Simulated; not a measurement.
# Ni2P2HSi2Cu2Lu2, LDA: a self-consistent calculation at fixed positions

Program: an electronic-structure code (development build), plane waves with its own PAW datasets. The cell is a stack of two films. It was generated, and needn't be a real material.

## Input

Lengths are in Å, energies in eV and positions fractional. Keys for the starting density, mixing and convergence are left out.

```yaml
crystal:
  lattice:
    - [4.47085, -0.012267, 0.069296]
    - [1.635517, 3.502977, 0.033887]
    - [0.161241, 0.025726, 10.748678]
  atoms:
    - { symbol: Ni, position: [0.837588, 0.751472, 0.242535] }
    - { symbol: Ni, position: [0.68497, 0.3211, 0.07965] }
    - { symbol: P, position: [0.611589, 0.363286, 0.285134] }
    - { symbol: P, position: [0.888917, 0.724496, 0.039845] }
    - { symbol: H, position: [0.259927, 0.044277, 0.162369] }
    - { symbol: Si, position: [0.51315, 0.264882, 0.895449] }
    - { symbol: Si, position: [0.837966, 0.589568, 0.57439] }
    - { symbol: Cu, position: [0.497335, 0.270417, 0.575832] }
    - { symbol: Cu, position: [0.843721, 0.600535, 0.89264] }
    - { symbol: Lu, position: [0.16786, 0.945779, 0.417244] }
    - { symbol: Lu, position: [0.171312, 0.932213, 0.736843] }
kpoints:
  mp_grid: { grid: [5, 5, 2], shift: [0.5, 0.0, 0.5] }
magnetization:
  spin_polarized: false
scf:
  occupations: { method: fermi_dirac }
  lower_state_search: "off"
hamiltonian:
  pseudopotentials: { kind: paw }
  xc: lda
basis:
  ecutwfc: 420
```

## Result

- Free energy: -56328.3559 eV per cell, -5120.7596 eV per atom (its zero depends on the PAW datasets)
- Energy extrapolated to zero smearing: -56328.2644 eV per cell
- Valence electrons: 143
- k-points at the start of the run: 25
- Spin: not polarised

Electrons near each atom are the smooth valence density's integral over a sphere (radii in Å: Ni 1.38, P 1.39, H 0.66, Si 1.40, Cu 1.40, Lu 1.40). The spheres may overlap, only waves up to 11 Å⁻¹ are summed, and the values aren't ionic charges.

| Atom | Electrons |
|---|---|
| Ni 1 | 18.07 |
| Ni 2 | 18.35 |
| P 3 | 4.91 |
| P 4 | 6.75 |
| H 5 | 0.45 |
| Si 6 | 3.55 |
| Si 7 | 3.42 |
| Cu 8 | 18.73 |
| Cu 9 | 19.69 |
| Lu 10 | 22.98 |
| Lu 11 | 22.90 |

Long-wave Fourier components of the smooth valence density, as its integral over the cell times exp(-iG·r), in electrons:

| h k l | d, Å | Re | Im |
|---|---|---|---|
| 0 0 1 | 10.745 | -5.08 | 3.53 |
| 0 0 2 | 5.372 | -2.25 | 2.10 |
| 1 0 0 | 4.055 | 12.9 | 10.4 |
| 1 0 1 | 3.826 | 27.7 | 37.4 |
| 1 0 -1 | 3.762 | -13.1 | 40.2 |
| 0 0 3 | 3.582 | -3.92 | -4.38 |
| 0 1 0 | 3.507 | 11.1 | 8.75 |
| 1 1 0 | 3.471 | 17.4 | -4.11 |
| 0 1 1 | 3.339 | -23.9 | 6.98 |
| 0 1 -1 | 3.329 | -32.4 | 1.91 |
| 1 1 1 | 3.329 | -6.44 | -1.11 |
| 1 1 -1 | 3.278 | -22.8 | -6.61 |
| 1 0 2 | 3.277 | -7.48 | 33.8 |
| 1 0 -2 | 3.198 | -28.7 | -21.1 |

This state isn't known to be the ground state.
